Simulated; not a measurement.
# SeBr2Cl6, PBE: a self-consistent calculation at fixed positions

Program: an electronic-structure code (development build), plane waves with its own PAW datasets. The cell is a known structure type with other elements put in, at an estimated volume. It was generated, and needn't be a real material.

## Input

Lengths are in Å, energies in eV and positions fractional. Keys for the starting density, mixing and convergence are left out.

```yaml
crystal:
  lattice:
    - [0.0, 4.958906, 4.958906]
    - [4.958906, 0.0, 4.958906]
    - [4.958906, 4.958906, 0.0]
  atoms:
    - { symbol: Se, position: [0.0, 0.0, 0.0] }
    - { symbol: Br, position: [0.25, 0.25, 0.25] }
    - { symbol: Br, position: [0.75, 0.75, 0.75] }
    - { symbol: Cl, position: [0.765, 0.235, 0.235] }
    - { symbol: Cl, position: [0.235, 0.765, 0.235] }
    - { symbol: Cl, position: [0.235, 0.765, 0.765] }
    - { symbol: Cl, position: [0.765, 0.235, 0.765] }
    - { symbol: Cl, position: [0.235, 0.235, 0.765] }
    - { symbol: Cl, position: [0.765, 0.765, 0.235] }
kpoints:
  mp_grid: { grid: [3, 3, 3], shift: [0.0, 0.0, 0.0] }
magnetization:
  spin_polarized: false
scf:
  occupations: { method: gaussian, width: 0.1098 }
  lower_state_search: "off"
hamiltonian:
  pseudopotentials: { kind: paw }
  xc: pbe
basis:
  ecutwfc: 420
```

## Result

- Free energy: -17510.2194 eV per cell, -1945.5799 eV per atom (its zero depends on the PAW datasets)
- Energy extrapolated to zero smearing: -17510.1492 eV per cell
- Valence electrons: 72
- k-points at the start of the run: 4
- Spin: not polarised

Electrons near each atom are the smooth valence density's integral over a sphere (radii in Å: Se 1.40, Br 1.40, Cl 1.28). The spheres may overlap, only waves up to 11 Å⁻¹ are summed, and the values aren't ionic charges.

| Atom | Electrons |
|---|---|
| Se 1 | 15.12 |
| Br 2 | 5.68 |
| Br 3 | 5.68 |
| Cl 4 | 6.09 |
| Cl 5 | 6.09 |
| Cl 6 | 6.09 |
| Cl 7 | 6.09 |
| Cl 8 | 6.09 |
| Cl 9 | 6.09 |

Long-wave Fourier components of the smooth valence density, as its integral over the cell times exp(-iG·r), in electrons:

| h k l | d, Å | Re | Im |
|---|---|---|---|
| 0 0 1 | 5.726 | 17.1 | 0.00 |
| 0 1 0 | 5.726 | 17.1 | 0.00 |
| 1 0 0 | 5.726 | 17.1 | 0.00 |
| 1 1 1 | 5.726 | 17.1 | 0.00 |
| 0 1 1 | 4.959 | 14.2 | 0.00 |
| 1 0 1 | 4.959 | 14.2 | 0.00 |
| 1 1 0 | 4.959 | 14.2 | 0.00 |
| 1 2 1 | 3.506 | 10.5 | 0.00 |
| 2 1 1 | 3.506 | 10.5 | 0.00 |
| 0 1 -1 | 3.506 | 10.5 | 0.00 |
| 1 0 -1 | 3.506 | 10.5 | 0.00 |
| 1 1 2 | 3.506 | 10.5 | 0.00 |
| 1 -1 0 | 3.506 | 10.5 | 0.00 |
| 0 1 2 | 2.990 | 9.96 | 0.00 |

This state isn't known to be the ground state.
